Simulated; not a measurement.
# Si4Al4Nd2, PBE: a self-consistent calculation at fixed positions

Program: an electronic-structure code (development build), plane waves with its own PAW datasets. The cell is disordered. It was generated, and needn't be a real material.

## Input

Lengths are in Å, energies in eV and positions fractional. Keys for the starting density, mixing and convergence are left out.

```yaml
crystal:
  lattice:
    - [6.151774, 1.689529, -0.356262]
    - [0.517331, 6.390152, -0.303429]
    - [0.666291, -0.060708, 5.959191]
  atoms:
    - { symbol: Si, position: [0.098616, 0.295813, 0.569655] }
    - { symbol: Si, position: [0.80048, 0.981852, 0.840809] }
    - { symbol: Si, position: [0.254584, 0.916646, 0.367301] }
    - { symbol: Si, position: [0.86738, 0.694145, 0.521392] }
    - { symbol: Al, position: [0.642223, 0.680592, 0.176185] }
    - { symbol: Al, position: [0.484872, 0.116819, 0.155953] }
    - { symbol: Al, position: [0.892461, 0.252076, 0.118325] }
    - { symbol: Al, position: [0.257646, 0.994066, 0.847693] }
    - { symbol: Nd, position: [0.582322, 0.389204, 0.568551] }
    - { symbol: Nd, position: [0.15314, 0.583877, 0.036726] }
kpoints:
  mp_grid: { grid: [3, 3, 3], shift: [0.5, 0.0, 0.5] }
magnetization:
  spin_polarized: false
scf:
  occupations: { method: fermi_dirac }
  lower_state_search: "off"
hamiltonian:
  pseudopotentials: { kind: paw }
  xc: pbe
basis:
  ecutwfc: 420
```

## Result

- Free energy: -19351.3247 eV per cell, -1935.1325 eV per atom (its zero depends on the PAW datasets)
- Energy extrapolated to zero smearing: -19350.6875 eV per cell
- Valence electrons: 56
- k-points at the start of the run: 14
- Spin: not polarised

Electrons near each atom are the smooth valence density's integral over a sphere (radii in Å: Si 1.40, Al 1.40, Nd 1.40). The spheres may overlap, only waves up to 11 Å⁻¹ are summed, and the values aren't ionic charges.

| Atom | Electrons |
|---|---|
| Si 1 | 3.20 |
| Si 2 | 3.22 |
| Si 3 | 3.14 |
| Si 4 | 3.13 |
| Al 5 | 2.08 |
| Al 6 | 2.12 |
| Al 7 | 1.98 |
| Al 8 | 1.95 |
| Nd 9 | 11.50 |
| Nd 10 | 11.53 |

Long-wave Fourier components of the smooth valence density, as its integral over the cell times exp(-iG·r), in electrons:

| h k l | d, Å | Re | Im |
|---|---|---|---|
| 0 1 0 | 6.013 | -12.0 | -1.26 |
| 1 0 0 | 5.986 | 0.11 | -2.65 |
| 0 0 1 | 5.975 | -0.55 | 0.79 |
| 1 1 0 | 5.249 | 5.56 | 8.28 |
| 0 1 -1 | 4.393 | -3.19 | 8.61 |
| 1 0 1 | 4.385 | 5.37 | -11.2 |
| 0 1 1 | 4.099 | 4.90 | 7.81 |
| 1 0 -1 | 4.089 | 13.3 | -7.12 |
| 1 1 1 | 3.945 | -7.04 | 11.3 |
| 1 1 -1 | 3.942 | -4.92 | 4.97 |
| 1 -1 0 | 3.656 | -3.82 | -4.71 |
| 1 -1 1 | 3.243 | -7.29 | 13.9 |
| 1 2 0 | 3.162 | -6.69 | -11.3 |
| 2 1 0 | 3.150 | -4.44 | 5.99 |

This state isn't known to be the ground state.
